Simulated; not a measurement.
# Li2Br4Rb, a composed functional: a self-consistent calculation at fixed positions

Program: an electronic-structure code (development build), plane waves with its own PAW datasets. The cell is a crystal's, with a point defect. It was generated, and needn't be a real material.

## Input

Lengths are in Å, energies in eV and positions fractional. Keys for the starting density, mixing and convergence are left out.

```yaml
crystal:
  lattice:
    - [0.092623, 4.37834, -0.086286]
    - [7.618692, -2.028714, 0.446882]
    - [-0.408759, 0.151337, -7.236714]
  atoms:
    - { symbol: Li, position: [0.14401, 0.213168, 0.26677] }
    - { symbol: Li, position: [0.898367, 0.753476, 0.766305] }
    - { symbol: Br, position: [0.03733, 0.993195, 0.036869] }
    - { symbol: Br, position: [0.996867, 0.9887, 0.477945] }
    - { symbol: Br, position: [0.336043, 0.607976, 0.758349] }
    - { symbol: Br, position: [0.609978, 0.418576, 0.193529] }
    - { symbol: Rb, position: [0.698533, 0.260087, 0.77621] }
kpoints:
  mp_grid: { grid: [4, 3, 3], shift: [0.0, 0.0, 0.0] }
magnetization:
  spin_polarized: false
scf:
  occupations: { method: fermi_dirac }
  lower_state_search: "off"
hamiltonian:
  pseudopotentials: { kind: paw }
  xc:
    exchange: { pbe: { weight: 1.0, kappa: 1.218, mu: 0.1653 } }
    correlation: pbe
basis:
  ecutwfc: 420
```

## Result

- Free energy: -14678.9573 eV per cell, -2096.9939 eV per atom (its zero depends on the PAW datasets)
- Energy extrapolated to zero smearing: -14678.8617 eV per cell
- Valence electrons: 43
- k-points at the start of the run: 19
- Spin: not polarised

Electrons near each atom are the smooth valence density's integral over a sphere (radii in Å: Li 1.40, Br 1.40, Rb 1.40). The spheres may overlap, only waves up to 11 Å⁻¹ are summed, and the values aren't ionic charges.

| Atom | Electrons |
|---|---|
| Li 1 | 2.98 |
| Li 2 | 2.68 |
| Br 3 | 6.04 |
| Br 4 | 6.00 |
| Br 5 | 6.10 |
| Br 6 | 6.03 |
| Rb 7 | 7.47 |

Long-wave Fourier components of the smooth valence density, as its integral over the cell times exp(-iG·r), in electrons:

| h k l | d, Å | Re | Im |
|---|---|---|---|
| 0 1 0 | 7.624 | 2.25 | -5.97 |
| 0 0 1 | 7.200 | 3.60 | 5.48 |
| 0 1 -1 | 5.549 | 1.68 | 1.12 |
| 0 1 1 | 4.969 | -5.63 | -4.03 |
| 1 0 0 | 4.255 | 4.11 | 3.05 |
| 1 -1 0 | 4.153 | 7.57 | -4.05 |
| 0 2 0 | 3.812 | 1.93 | 0.14 |
| 1 -1 1 | 3.715 | -3.98 | -11.2 |
| 1 0 1 | 3.683 | -3.67 | -0.97 |
| 1 0 -1 | 3.643 | 0.61 | 2.62 |
| 0 0 2 | 3.600 | -8.28 | -0.33 |
| 0 2 -1 | 3.534 | -5.37 | 8.38 |
| 1 -1 -1 | 3.491 | 2.38 | 5.79 |
| 0 1 -2 | 3.403 | 11.4 | 2.88 |

This state isn't known to be the ground state.
